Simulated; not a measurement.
# ScP, r2SCAN: a self-consistent calculation at fixed positions

Program: an electronic-structure code (development build), plane waves with its own PAW datasets. The cell is a known structure type with other elements put in, at an estimated volume. It was generated, and needn't be a real material.

## Input

Lengths are in Å, energies in eV and positions fractional. Keys for the starting density, mixing and convergence are left out.

```yaml
crystal:
  lattice:
    - [0.0, 2.710621, 2.710621]
    - [2.710621, 0.0, 2.710621]
    - [2.710621, 2.710621, 0.0]
  atoms:
    - { symbol: Sc, position: [0.0, 0.0, 0.0] }
    - { symbol: P, position: [0.5, 0.5, 0.5] }
kpoints:
  mp_grid: { grid: [6, 6, 6], shift: [0.0, 0.0, 0.0] }
magnetization:
  spin_polarized: false
scf:
  occupations: { method: fermi_dirac }
  lower_state_search: "off"
hamiltonian:
  pseudopotentials: { kind: paw }
  xc: r2scan
basis:
  ecutwfc: 500
```

## Result

- Free energy: -2903.1250 eV per cell, -1451.5625 eV per atom (its zero depends on the PAW datasets)
- Energy extrapolated to zero smearing: -2903.1216 eV per cell
- Valence electrons: 16
- k-points at the start of the run: 16
- Spin: not polarised

Electrons near each atom are the smooth valence density's integral over a sphere (radii in Å: Sc 1.40, P 1.39). The spheres may overlap, only waves up to 11 Å⁻¹ are summed, and the values aren't ionic charges.

| Atom | Electrons |
|---|---|
| Sc 1 | 9.46 |
| P 2 | 4.64 |

Long-wave Fourier components of the smooth valence density, as its integral over the cell times exp(-iG·r), in electrons:

| h k l | d, Å | Re | Im |
|---|---|---|---|
| 0 0 1 | 3.130 | 4.45 | 0.00 |
| 0 1 0 | 3.130 | 4.45 | 0.00 |
| 1 0 0 | 3.130 | 4.45 | 0.00 |
| 1 1 1 | 3.130 | 4.45 | 0.00 |
| 0 1 1 | 2.711 | 7.13 | 0.00 |
| 1 0 1 | 2.711 | 7.13 | 0.00 |
| 1 1 0 | 2.711 | 7.13 | 0.00 |
| 0 1 -1 | 1.917 | 3.98 | 0.00 |
| 1 0 -1 | 1.917 | 3.98 | 0.00 |
| 1 1 2 | 1.917 | 3.98 | 0.00 |
| 1 2 1 | 1.917 | 3.98 | 0.00 |
| 1 -1 0 | 1.917 | 3.98 | 0.00 |
| 2 1 1 | 1.917 | 3.98 | 0.00 |
| 0 1 2 | 1.635 | 3.07 | 0.00 |

This state isn't known to be the ground state.
